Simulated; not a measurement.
# F6CsCu, PBE: a self-consistent calculation at fixed positions

Program: an electronic-structure code (development build), plane waves with its own PAW datasets. The cell is a known structure type with other elements put in, at an estimated volume. It was generated, and needn't be a real material.

## Input

Lengths are in Å, energies in eV and positions fractional. Keys for the starting density, mixing and convergence are left out.

```yaml
crystal:
  lattice:
    - [4.983299, 0.0, 0.0]
    - [-0.564208, 4.951257, 0.0]
    - [-0.564208, -0.632155, 4.910738]
  atoms:
    - { symbol: F, position: [0.0778, 0.8089, 0.7042] }
    - { symbol: F, position: [0.7042, 0.0778, 0.8089] }
    - { symbol: F, position: [0.8089, 0.7042, 0.0778] }
    - { symbol: F, position: [0.9222, 0.1911, 0.2958] }
    - { symbol: F, position: [0.2958, 0.9222, 0.1911] }
    - { symbol: F, position: [0.1911, 0.2958, 0.9222] }
    - { symbol: Cs, position: [0.5, 0.5, 0.5] }
    - { symbol: Cu, position: [0.0, 0.0, 0.0] }
kpoints:
  mp_grid: { grid: [4, 4, 4], shift: [0.5, 0.5, 0.5] }
magnetization:
  spin_polarized: false
scf:
  occupations: { method: fermi_dirac }
  lower_state_search: "off"
hamiltonian:
  pseudopotentials: { kind: paw }
  xc: pbe
basis:
  ecutwfc: 420
```

## Result

- Free energy: -17140.9529 eV per cell, -2142.6191 eV per atom (its zero depends on the PAW datasets)
- Energy extrapolated to zero smearing: -17140.9405 eV per cell
- Valence electrons: 70
- k-points at the start of the run: 12
- Spin: not polarised

Electrons near each atom are the smooth valence density's integral over a sphere (radii in Å: F 0.96, Cs 1.40, Cu 1.40). The spheres may overlap, only waves up to 11 Å⁻¹ are summed, and the values aren't ionic charges.

| Atom | Electrons |
|---|---|
| F 1 | 6.63 |
| F 2 | 6.63 |
| F 3 | 6.63 |
| F 4 | 6.63 |
| F 5 | 6.63 |
| F 6 | 6.63 |
| Cs 7 | 6.69 |
| Cu 8 | 21.20 |

Long-wave Fourier components of the smooth valence density, as its integral over the cell times exp(-iG·r), in electrons:

| h k l | d, Å | Re | Im |
|---|---|---|---|
| 0 1 0 | 4.911 | 23.1 | 0.00 |
| 1 0 0 | 4.911 | 23.1 | 0.00 |
| 0 0 1 | 4.911 | 23.1 | 0.00 |
| 0 1 -1 | 3.718 | 19.3 | 0.00 |
| 1 0 -1 | 3.718 | 19.3 | 0.00 |
| 1 -1 0 | 3.718 | 19.3 | 0.00 |
| 1 0 1 | 3.270 | 17.6 | 0.00 |
| 1 1 0 | 3.270 | 17.6 | 0.00 |
| 0 1 1 | 3.270 | 17.6 | 0.00 |
| 1 -1 1 | 2.964 | 16.1 | 0.00 |
| 1 -1 -1 | 2.964 | 16.1 | 0.00 |
| 1 1 -1 | 2.964 | 16.1 | 0.00 |
| 1 1 1 | 2.530 | -13.5 | 0.00 |
| 0 2 0 | 2.455 | 4.78 | 0.00 |

This state isn't known to be the ground state.
